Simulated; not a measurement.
# TiInAu2, a composed functional: a self-consistent calculation at fixed positions

Program: an electronic-structure code (development build), plane waves with its own PAW datasets. The cell is strained, with displaced atoms. It was generated, and needn't be a real material.

## Input

Lengths are in Å, energies in eV and positions fractional. Keys for the starting density, mixing and convergence are left out.

```yaml
crystal:
  lattice:
    - [-1.5e-05, 3.261202, 3.265107]
    - [3.26347, -0.003351, 3.268444]
    - [3.26632, 3.267389, -0.006202]
  atoms:
    - { symbol: Ti, position: [0.544907, 0.581092, 0.412149] }
    - { symbol: In, position: [0.023854, 0.968663, 0.990831] }
    - { symbol: Au, position: [0.250604, 0.268173, 0.226129] }
    - { symbol: Au, position: [0.768966, 0.735719, 0.768262] }
kpoints:
  mp_grid: { grid: [3, 3, 3], shift: [0, 0, 0] }
magnetization:
  spin_polarized: false
scf:
  occupations: { method: fermi_dirac }
hamiltonian:
  pseudopotentials: { kind: paw }
  xc:
    exchange: hjs_pbesol
    correlation: pbesol
    exx: { coeff: 0.339, omega: 0.203 }
basis:
  ecutwfc: 420
```

## Result

The hybrid ran on the mesh above. Its free energy and density were then corrected to a 5×5×5 mesh, by adding the change that a PBEsol run showed between the two meshes.

- Free energy: -34162.6385 eV per cell, -8540.6596 eV per atom (its zero depends on the PAW datasets)
- Valence electrons: 63
- k-points at the start of the run: 14
- Spin: not polarised

Electrons near each atom are the smooth valence density's integral over a sphere (radii in Å: Ti 1.40, In 1.40, Au 1.40). The spheres may overlap, only waves up to 11 Å⁻¹ are summed, and the values aren't ionic charges.

| Atom | Electrons |
|---|---|
| Ti 1 | 10.88 |
| In 2 | 11.68 |
| Au 3 | 18.08 |
| Au 4 | 18.10 |

Long-wave Fourier components of the smooth valence density, as its integral over the cell times exp(-iG·r), in electrons:

| h k l | d, Å | Re | Im |
|---|---|---|---|
| 0 0 1 | 3.778 | 5.48 | -3.91 |
| 0 1 0 | 3.774 | -1.35 | 5.95 |
| 1 0 0 | 3.769 | 2.38 | 0.93 |
| 1 1 1 | 3.769 | -1.69 | 3.11 |
| 1 1 0 | 3.270 | -11.7 | -3.32 |
| 1 0 1 | 3.266 | -9.25 | 2.43 |
| 0 1 1 | 3.265 | -9.65 | 2.25 |
| 0 1 -1 | 2.314 | 25.5 | -4.58 |
| 1 0 -1 | 2.311 | 26.8 | -6.67 |
| 1 1 2 | 2.310 | 28.0 | 1.98 |
| 1 2 1 | 2.309 | 27.0 | -3.32 |
| 1 -1 0 | 2.308 | 28.1 | -1.52 |
| 2 1 1 | 2.307 | 27.7 | -5.07 |
| 1 1 -1 | 1.974 | 1.24 | 4.76 |

This state isn't known to be the ground state.
